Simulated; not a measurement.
# N4PAsLi2, a composed functional: a self-consistent calculation at fixed positions

Program: an electronic-structure code (development build), plane waves with its own PAW datasets. The cell is a crystal's, with a point defect. It was generated, and needn't be a real material.

## Input

Lengths are in Å, energies in eV and positions fractional. Keys for the starting density, mixing and convergence are left out.

```yaml
crystal:
  lattice:
    - [-0.003474, 4.534343, -0.062406]
    - [4.675666, -0.003474, -0.023026]
    - [2.354009, 2.313982, -3.719381]
  atoms:
    - { symbol: "N", position: [0.380188, 0.261436, 0.777323] }
    - { symbol: "N", position: [0.700059, 0.115401, 0.276566] }
    - { symbol: "N", position: [0.882916, 0.945605, 0.767453] }
    - { symbol: "N", position: [0.025924, 0.633996, 0.245634] }
    - { symbol: P, position: [0.979492, 0.00646, 0.998686] }
    - { symbol: As, position: [0.748845, 0.239442, 0.522776] }
    - { symbol: Li, position: [0.472948, 0.506276, 0.009551] }
    - { symbol: Li, position: [0.23709, 0.7484, 0.500414] }
kpoints:
  mp_grid: { grid: [5, 5, 5], shift: [0.5, 0.5, 0.0] }
magnetization:
  spin_polarized: false
scf:
  occupations: { method: fermi_dirac }
  lower_state_search: "off"
hamiltonian:
  pseudopotentials: { kind: paw }
  xc:
    exchange: { pbe: { weight: 1.0, kappa: 1.221, mu: 0.2354 } }
    correlation: { pbe: { weight: 1.0, beta: 0.0528 } }
basis:
  ecutwfc: 420
```

## Result

- Free energy: -7594.8745 eV per cell, -949.3593 eV per atom (its zero depends on the PAW datasets)
- Energy extrapolated to zero smearing: -7594.8745 eV per cell
- Valence electrons: 46
- k-points at the start of the run: 63
- Spin: not polarised

Electrons near each atom are the smooth valence density's integral over a sphere (radii in Å: N 1.02, P 1.39, As 1.40, Li 1.40). The spheres may overlap, only waves up to 11 Å⁻¹ are summed, and the values aren't ionic charges.

| Atom | Electrons |
|---|---|
| N 1 | 5.53 |
| N 2 | 5.36 |
| N 3 | 5.50 |
| N 4 | 5.40 |
| P 5 | 7.82 |
| As 6 | 17.24 |
| Li 7 | 3.13 |
| Li 8 | 3.09 |

Long-wave Fourier components of the smooth valence density, as its integral over the cell times exp(-iG·r), in electrons:

| h k l | d, Å | Re | Im |
|---|---|---|---|
| 0 1 1 | 3.963 | 4.13 | 12.6 |
| 0 1 0 | 3.928 | 4.97 | -11.6 |
| 1 0 1 | 3.906 | 2.02 | -12.6 |
| 1 0 0 | 3.813 | 3.15 | 12.1 |
| 0 0 1 | 3.675 | -8.06 | 1.40 |
| 1 -1 0 | 3.257 | -8.48 | -0.43 |
| 1 1 1 | 3.252 | -8.57 | 1.24 |
| 1 1 2 | 2.468 | 11.4 | -11.3 |
| 1 -1 1 | 2.453 | 14.1 | 8.02 |
| 1 -1 -1 | 2.423 | 13.1 | -8.63 |
| 1 1 0 | 2.404 | 11.7 | 10.9 |
| 0 2 1 | 2.338 | 4.46 | -0.27 |
| 2 0 1 | 2.267 | 4.66 | 0.88 |
| 1 0 2 | 2.180 | -1.26 | 3.46 |

This state isn't known to be the ground state.
